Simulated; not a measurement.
# PtMn3NSb2Na2Ti2O, PBE +U: a self-consistent calculation at fixed positions

Program: an electronic-structure code (development build), plane waves with its own PAW datasets. The cell is a stack of two films. It was generated, and needn't be a real material.

## Input

Lengths are in Å, energies in eV and positions fractional. Keys for the starting density, mixing and convergence are left out.

```yaml
crystal:
  lattice:
    - [4.088867, -0.028215, -0.071131]
    - [-0.028215, 4.008995, -0.030203]
    - [-0.226896, -0.096343, 13.1078]
  atoms:
    - { symbol: Pt, position: [0.625119, 0.456008, 0.220026] }
    - { symbol: Mn, position: [0.089142, 0.929237, 0.220863], spin: 4.5 }
    - { symbol: Mn, position: [0.607588, 0.975906, 0.075391], spin: -4.5 }
    - { symbol: Mn, position: [0.073967, 0.469607, 0.071853], spin: 4.5 }
    - { symbol: "N", position: [0.109328, 0.975725, 0.072527] }
    - { symbol: Sb, position: [0.377451, 0.194401, 0.467094] }
    - { symbol: Sb, position: [0.369035, 0.179489, 0.792908] }
    - { symbol: Na, position: [0.857352, 0.669789, 0.871986] }
    - { symbol: Na, position: [0.843733, 0.648557, 0.389403] }
    - { symbol: Ti, position: [0.868064, 0.185052, 0.637065], spin: -1.0 }
    - { symbol: Ti, position: [0.349393, 0.668395, 0.632998], spin: 1.0 }
    - { symbol: O, position: [0.847264, 0.662273, 0.632307] }
kpoints:
  mp_grid: { grid: [5, 5, 2], shift: [0.0, 0.5, 0.0] }
magnetization:
  spin_polarized: true
scf:
  occupations: { method: fermi_dirac }
hamiltonian:
  pseudopotentials: { kind: paw }
  xc: pbe
  hubbard:
    projectors: all-electron-ortho-atomic
    sites:
      - { species: Mn, l: d, u_eff: 3.26 }
      - { species: Ti, l: d, u_eff: 2.39 }
basis:
  ecutwfc: 420
```

## Result

- Free energy: -46107.2519 eV per cell, -3842.2710 eV per atom (its zero depends on the PAW datasets)
- Energy extrapolated to zero smearing: -46107.1956 eV per cell
- Valence electrons: 146
- k-points at the start of the run: 26
- Spin: collinear
- Total spin moment of the cell: about 4.5 μB

Electrons near each atom are the smooth valence density's integral over a sphere (radii in Å: Pt 1.40, Mn 1.40, N 1.02, Sb 1.40, Na 1.40, Ti 1.40, O 0.95). The spheres may overlap, only waves up to 11 Å⁻¹ are summed, and the values aren't ionic charges. The spin moments are the program's own, from other spheres that don't overlap.

| Atom | Electrons | Spin moment, μB |
|---|---|---|
| Pt 1 | 17.00 | 0.09 |
| Mn 2 | 14.29 | 3.70 |
| Mn 3 | 14.40 | -3.65 |
| Mn 4 | 14.47 | 3.60 |
| N 5 | 5.02 | -0.01 |
| Sb 6 | 13.19 | -0.02 |
| Sb 7 | 13.28 | 0.00 |
| Na 8 | 8.35 | 0.01 |
| Na 9 | 8.56 | 0.01 |
| Ti 10 | 11.21 | -0.48 |
| Ti 11 | 11.10 | 0.41 |
| O 12 | 5.79 | 0.01 |

Long-wave Fourier components of the smooth valence density, as its integral over the cell times exp(-iG·r), in electrons:

| h k l | d, Å | Re | Im |
|---|---|---|---|
| 0 0 1 | 13.101 | 6.20 | -13.3 |
| 0 0 2 | 6.550 | -9.78 | -34.4 |
| 0 0 3 | 4.367 | -8.92 | -8.61 |
| 1 0 0 | 4.087 | 2.06 | 2.42 |
| 0 1 0 | 4.008 | -1.10 | -2.38 |
| 1 0 -1 | 3.941 | 1.16 | 6.88 |
| 1 0 1 | 3.863 | 13.7 | -1.97 |
| 0 1 -1 | 3.849 | -1.30 | 3.26 |
| 0 1 1 | 3.817 | 9.29 | 6.29 |
| 1 0 -2 | 3.523 | 1.82 | 1.91 |
| 0 1 -2 | 3.442 | 1.56 | 1.86 |
| 1 0 2 | 3.414 | 0.77 | -7.66 |
| 0 1 2 | 3.396 | 3.46 | -4.61 |
| 0 0 4 | 3.275 | -12.3 | -3.80 |

This state isn't known to be the ground state.
